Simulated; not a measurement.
# Cr2F8Sr2, a composed functional: a self-consistent calculation at fixed positions

Program: an electronic-structure code (development build), plane waves with its own PAW datasets. The cell is a slab in vacuum. It was generated, and needn't be a real material.

## Input

Lengths are in Å, energies in eV and positions fractional. Keys for the starting density, mixing and convergence are left out.

```yaml
crystal:
  lattice:
    - [5.626846, 0.0, 0.0]
    - [-0.016602, 5.675509, 0.0]
    - [0.0, 0.0, 13.630628]
  atoms:
    - { symbol: Cr, position: [0.577389, 0.05209, 0.049893] }
    - { symbol: Cr, position: [0.052712, 0.568137, 0.054413] }
    - { symbol: F, position: [0.23365, 0.7423, 0.34493] }
    - { symbol: F, position: [0.747196, 0.882243, 0.342753] }
    - { symbol: F, position: [0.896054, 0.352406, 0.349866] }
    - { symbol: F, position: [0.36714, 0.221885, 0.346576] }
    - { symbol: F, position: [0.875984, 0.722925, 0.142174] }
    - { symbol: F, position: [0.378709, 0.888096, 0.148774] }
    - { symbol: F, position: [0.242895, 0.361789, 0.15304] }
    - { symbol: F, position: [0.728312, 0.2451, 0.141159] }
    - { symbol: Sr, position: [0.531024, 0.560554, 0.247661] }
    - { symbol: Sr, position: [0.04188, 0.060026, 0.241719] }
kpoints:
  mp_grid: { grid: [3, 3, 1], shift: [0.5, 0.0, 0.0] }
magnetization:
  spin_polarized: false
scf:
  occupations: { method: fermi_dirac, width: 0.023 }
  lower_state_search: "off"
hamiltonian:
  pseudopotentials: { kind: paw }
  xc: { exchange: pbe, correlation: vwn5 }
basis:
  ecutwfc: 420
```

## Result

- Free energy: -20523.6008 eV per cell, -1710.3001 eV per atom (its zero depends on the PAW datasets)
- Energy extrapolated to zero smearing: -20523.5456 eV per cell
- Valence electrons: 104
- k-points at the start of the run: 5
- Spin: not polarised

Electrons near each atom are the smooth valence density's integral over a sphere (radii in Å: Cr 1.40, F 0.96, Sr 1.40). The spheres may overlap, only waves up to 11 Å⁻¹ are summed, and the values aren't ionic charges.

| Atom | Electrons |
|---|---|
| Cr 1 | 13.15 |
| Cr 2 | 13.24 |
| F 3 | 6.59 |
| F 4 | 6.59 |
| F 5 | 6.56 |
| F 6 | 6.57 |
| F 7 | 6.75 |
| F 8 | 6.72 |
| F 9 | 6.72 |
| F 10 | 6.74 |
| Sr 11 | 8.07 |
| Sr 12 | 8.14 |

Long-wave Fourier components of the smooth valence density, as its integral over the cell times exp(-iG·r), in electrons:

| h k l | d, Å | Re | Im |
|---|---|---|---|
| 0 0 1 | 13.631 | 26.8 | -72.7 |
| 0 0 2 | 6.815 | -13.0 | -16.8 |
| 0 1 0 | 5.676 | 2.16 | -0.45 |
| 1 0 0 | 5.627 | 1.38 | 0.35 |
| 0 1 1 | 5.239 | -0.79 | -0.15 |
| 0 1 -1 | 5.239 | 0.61 | 2.41 |
| 1 0 1 | 5.201 | -1.51 | 1.77 |
| 1 0 -1 | 5.201 | 0.92 | 3.44 |
| 0 0 3 | 4.543 | 12.4 | -21.1 |
| 0 1 2 | 4.361 | 0.65 | 2.12 |
| 0 1 -2 | 4.361 | -0.76 | -0.48 |
| 1 0 2 | 4.339 | 2.23 | 3.97 |
| 1 0 -2 | 4.339 | -1.16 | 2.86 |
| 1 -1 0 | 4.002 | -17.7 | 1.66 |

This state isn't known to be the ground state.
